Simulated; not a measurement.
# Rb4Mn2Na2O8, PBE: a self-consistent calculation at fixed positions

Program: an electronic-structure code (development build), plane waves with its own PAW datasets. The cell matches entry 2206577 of the Crystallography Open Database, at 1.049 times its volume per atom.

## Input

Lengths are in Å, energies in eV and positions fractional. Keys for the starting density, mixing and convergence are left out.

```yaml
crystal:
  lattice:
    - [6.003339, 0.0, 0.0]
    - [0.0, 6.078841, 0.0]
    - [-0.31295, 0.0, 8.072803]
  atoms:
    - { symbol: Rb, position: [0.29985, 0.25, 0.50484] }
    - { symbol: Rb, position: [0.70015, 0.75, 0.49516] }
    - { symbol: Rb, position: [0.85438, 0.25, 0.82005] }
    - { symbol: Rb, position: [0.14562, 0.75, 0.17995] }
    - { symbol: Mn, position: [0.78706, 0.25, 0.25549] }
    - { symbol: Mn, position: [0.21294, 0.75, 0.74451] }
    - { symbol: Na, position: [0.3668, 0.25, 0.0259] }
    - { symbol: Na, position: [0.6332, 0.75, 0.9741] }
    - { symbol: O, position: [0.7983, 0.25, 0.4681] }
    - { symbol: O, position: [0.2017, 0.75, 0.5319] }
    - { symbol: O, position: [0.0524, 0.25, 0.1793] }
    - { symbol: O, position: [0.9476, 0.75, 0.8207] }
    - { symbol: O, position: [0.6402, 0.0223, 0.1813] }
    - { symbol: O, position: [0.3598, 0.5223, 0.8187] }
    - { symbol: O, position: [0.3598, 0.9777, 0.8187] }
    - { symbol: O, position: [0.6402, 0.4777, 0.1813] }
kpoints:
  mp_grid: { grid: [3, 3, 3], shift: [0.0, 0.5, 0.5] }
magnetization:
  spin_polarized: false
scf:
  occupations: { method: fermi_dirac }
  lower_state_search: "off"
hamiltonian:
  pseudopotentials: { kind: paw }
  xc: pbe
basis:
  ecutwfc: 420
```

## Result

- Free energy: -28386.0740 eV per cell, -1774.1296 eV per atom (its zero depends on the PAW datasets)
- Energy extrapolated to zero smearing: -28385.8175 eV per cell
- Valence electrons: 132
- k-points at the start of the run: 10
- Spin: not polarised

Electrons near each atom are the smooth valence density's integral over a sphere (radii in Å: Rb 1.40, Mn 1.40, Na 1.40, O 0.95). The spheres may overlap, only waves up to 11 Å⁻¹ are summed, and the values aren't ionic charges.

| Atom | Electrons |
|---|---|
| Rb 1 | 7.47 |
| Rb 2 | 7.47 |
| Rb 3 | 7.46 |
| Rb 4 | 7.46 |
| Mn 5 | 16.82 |
| Mn 6 | 16.82 |
| Na 7 | 8.40 |
| Na 8 | 8.40 |
| O 9 | 5.63 |
| O 10 | 5.63 |
| O 11 | 5.64 |
| O 12 | 5.64 |
| O 13 | 5.63 |
| O 14 | 5.63 |
| O 15 | 5.63 |
| O 16 | 5.63 |

Long-wave Fourier components of the smooth valence density, as its integral over the cell times exp(-iG·r), in electrons:

| h k l | d, Å | Re | Im |
|---|---|---|---|
| 0 0 1 | 8.073 | 10.0 | 0.00 |
| 1 0 0 | 5.999 | -0.75 | 0.00 |
| 1 0 -1 | 4.907 | -36.0 | 0.00 |
| 0 1 1 | 4.856 | -30.7 | 0.00 |
| 0 1 -1 | 4.856 | 30.7 | 0.00 |
| 1 0 1 | 4.728 | 20.2 | 0.00 |
| 1 1 0 | 4.270 | 19.3 | 0.00 |
| 1 -1 0 | 4.270 | -19.3 | 0.00 |
| 0 0 2 | 4.036 | -15.9 | 0.00 |
| 1 1 -1 | 3.818 | -1.99 | 0.00 |
| 1 -1 -1 | 3.818 | 1.99 | 0.00 |
| 1 1 1 | 3.732 | -13.4 | 0.00 |
| 1 -1 1 | 3.732 | 13.4 | 0.00 |
| 1 0 -2 | 3.411 | -9.79 | 0.00 |

This state isn't known to be the ground state.
